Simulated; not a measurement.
# CaZn3, r2SCAN: a self-consistent calculation at fixed positions

Program: an electronic-structure code (development build), plane waves with its own PAW datasets. The cell is a known structure type with other elements put in, then strained and with its atoms displaced. It was generated, and needn't be a real material.

## Input

Lengths are in Å, energies in eV and positions fractional. Keys for the starting density, mixing and convergence are left out.

```yaml
crystal:
  lattice:
    - [4.158268, -0.029119, -0.029127]
    - [-0.029119, 4.147865, -0.013495]
    - [-0.029127, -0.013495, 4.102884]
  atoms:
    - { symbol: Ca, position: [0.000592, 0.995768, 0.002448] }
    - { symbol: Zn, position: [0.995208, 0.512624, 0.505335] }
    - { symbol: Zn, position: [0.515043, 0.98321, 0.492383] }
    - { symbol: Zn, position: [0.500708, 0.518432, 0.993218] }
kpoints:
  mp_grid: { grid: [4, 4, 5], shift: [0.5, 0.5, 0.0] }
magnetization:
  spin_polarized: false
scf:
  occupations: { method: methfessel_paxton, width: 0.0323 }
  lower_state_search: "off"
hamiltonian:
  pseudopotentials: { kind: paw }
  xc: r2scan
basis:
  ecutwfc: 500
```

## Result

- Free energy: -11798.7537 eV per cell, -2949.6884 eV per atom (its zero depends on the PAW datasets)
- Energy extrapolated to zero smearing: -11798.7537 eV per cell
- Valence electrons: 46
- k-points at the start of the run: 40
- Spin: not polarised

Electrons near each atom are the smooth valence density's integral over a sphere (radii in Å: Ca 1.40, Zn 1.40). The spheres may overlap, only waves up to 11 Å⁻¹ are summed, and the values aren't ionic charges.

| Atom | Electrons |
|---|---|
| Ca 1 | 8.66 |
| Zn 2 | 11.24 |
| Zn 3 | 11.24 |
| Zn 4 | 11.24 |

Long-wave Fourier components of the smooth valence density, as its integral over the cell times exp(-iG·r), in electrons:

| h k l | d, Å | Re | Im |
|---|---|---|---|
| 1 0 0 | 4.158 | -2.68 | 1.24 |
| 0 1 0 | 4.147 | -2.69 | 3.15 |
| 0 0 1 | 4.103 | -2.71 | 0.17 |
| 1 -1 0 | 2.957 | -2.69 | 1.52 |
| 1 0 -1 | 2.941 | -2.91 | -1.27 |
| 0 1 -1 | 2.926 | -2.75 | 0.69 |
| 1 1 0 | 2.916 | -2.92 | -0.55 |
| 0 1 1 | 2.907 | -2.79 | -1.53 |
| 1 0 1 | 2.900 | -2.86 | -0.78 |
| 1 -1 -1 | 2.405 | 26.2 | -0.31 |
| 1 1 -1 | 2.393 | 26.3 | -1.42 |
| 1 -1 1 | 2.393 | 26.2 | 0.37 |
| 1 1 1 | 2.360 | 26.0 | -0.72 |
| 2 0 0 | 2.079 | 23.4 | -0.93 |

This state isn't known to be the ground state.
